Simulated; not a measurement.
# BaMoP2O8, PBE: a self-consistent calculation at fixed positions

Program: an electronic-structure code (development build), plane waves with its own PAW datasets. The cell is disordered. It was generated, and needn't be a real material.

## Input

Lengths are in Å, energies in eV and positions fractional. Keys for the starting density, mixing and convergence are left out.

```yaml
crystal:
  lattice:
    - [5.506842, -0.278288, 0.326168]
    - [0.445207, 6.060178, -0.394103]
    - [0.700089, -0.013593, 5.509103]
  atoms:
    - { symbol: Ba, position: [0.60087, 0.325879, 0.175218] }
    - { symbol: Mo, position: [0.757231, 0.828678, 0.493931] }
    - { symbol: P, position: [0.280683, 0.300576, 0.731346] }
    - { symbol: P, position: [0.117155, 0.623497, 0.103616] }
    - { symbol: O, position: [0.406452, 0.974614, 0.842061] }
    - { symbol: O, position: [0.054845, 0.493955, 0.474946] }
    - { symbol: O, position: [0.25085, 0.967444, 0.51109] }
    - { symbol: O, position: [0.431833, 0.805352, 0.216445] }
    - { symbol: O, position: [0.010038, 0.178267, 0.434165] }
    - { symbol: O, position: [0.198735, 0.677777, 0.704183] }
    - { symbol: O, position: [0.136114, 0.119174, 0.083852] }
    - { symbol: O, position: [0.762659, 0.366998, 0.649097] }
kpoints:
  mp_grid: { grid: [4, 3, 4], shift: [0.5, 0.0, 0.5] }
magnetization:
  spin_polarized: false
scf:
  occupations: { method: fermi_dirac }
  lower_state_search: "off"
hamiltonian:
  pseudopotentials: { kind: paw }
  xc: pbe
basis:
  ecutwfc: 420
```

## Result

- Free energy: -16927.8621 eV per cell, -1410.6552 eV per atom (its zero depends on the PAW datasets)
- Energy extrapolated to zero smearing: -16927.6516 eV per cell
- Valence electrons: 82
- k-points at the start of the run: 24
- Spin: not polarised

Electrons near each atom are the smooth valence density's integral over a sphere (radii in Å: Ba 1.40, Mo 1.40, P 1.39, O 0.95). The spheres may overlap, only waves up to 11 Å⁻¹ are summed, and the values aren't ionic charges.

| Atom | Electrons |
|---|---|
| Ba 1 | 7.33 |
| Mo 2 | 11.89 |
| P 3 | 3.91 |
| P 4 | 4.03 |
| O 5 | 5.32 |
| O 6 | 5.35 |
| O 7 | 5.25 |
| O 8 | 5.32 |
| O 9 | 5.29 |
| O 10 | 5.31 |
| O 11 | 5.30 |
| O 12 | 5.34 |

Long-wave Fourier components of the smooth valence density, as its integral over the cell times exp(-iG·r), in electrons:

| h k l | d, Å | Re | Im |
|---|---|---|---|
| 0 1 0 | 6.077 | 5.94 | 2.05 |
| 0 0 1 | 5.448 | -17.3 | -1.73 |
| 1 0 0 | 5.426 | 3.67 | -7.30 |
| 1 0 1 | 4.261 | -7.47 | -9.16 |
| 0 1 -1 | 4.187 | 0.94 | -4.61 |
| 1 1 0 | 4.109 | -4.34 | -10.4 |
| 1 -1 0 | 3.988 | -7.48 | -0.93 |
| 0 1 1 | 3.937 | -1.00 | -7.73 |
| 1 0 -1 | 3.530 | -13.1 | -8.66 |
| 1 -1 1 | 3.530 | 2.30 | -12.9 |
| 1 1 1 | 3.449 | 2.45 | -2.59 |
| 1 1 -1 | 3.135 | 9.12 | 0.66 |
| 0 2 0 | 3.038 | -3.93 | 8.00 |
| 1 -1 -1 | 2.976 | -6.23 | 2.31 |

This state isn't known to be the ground state.
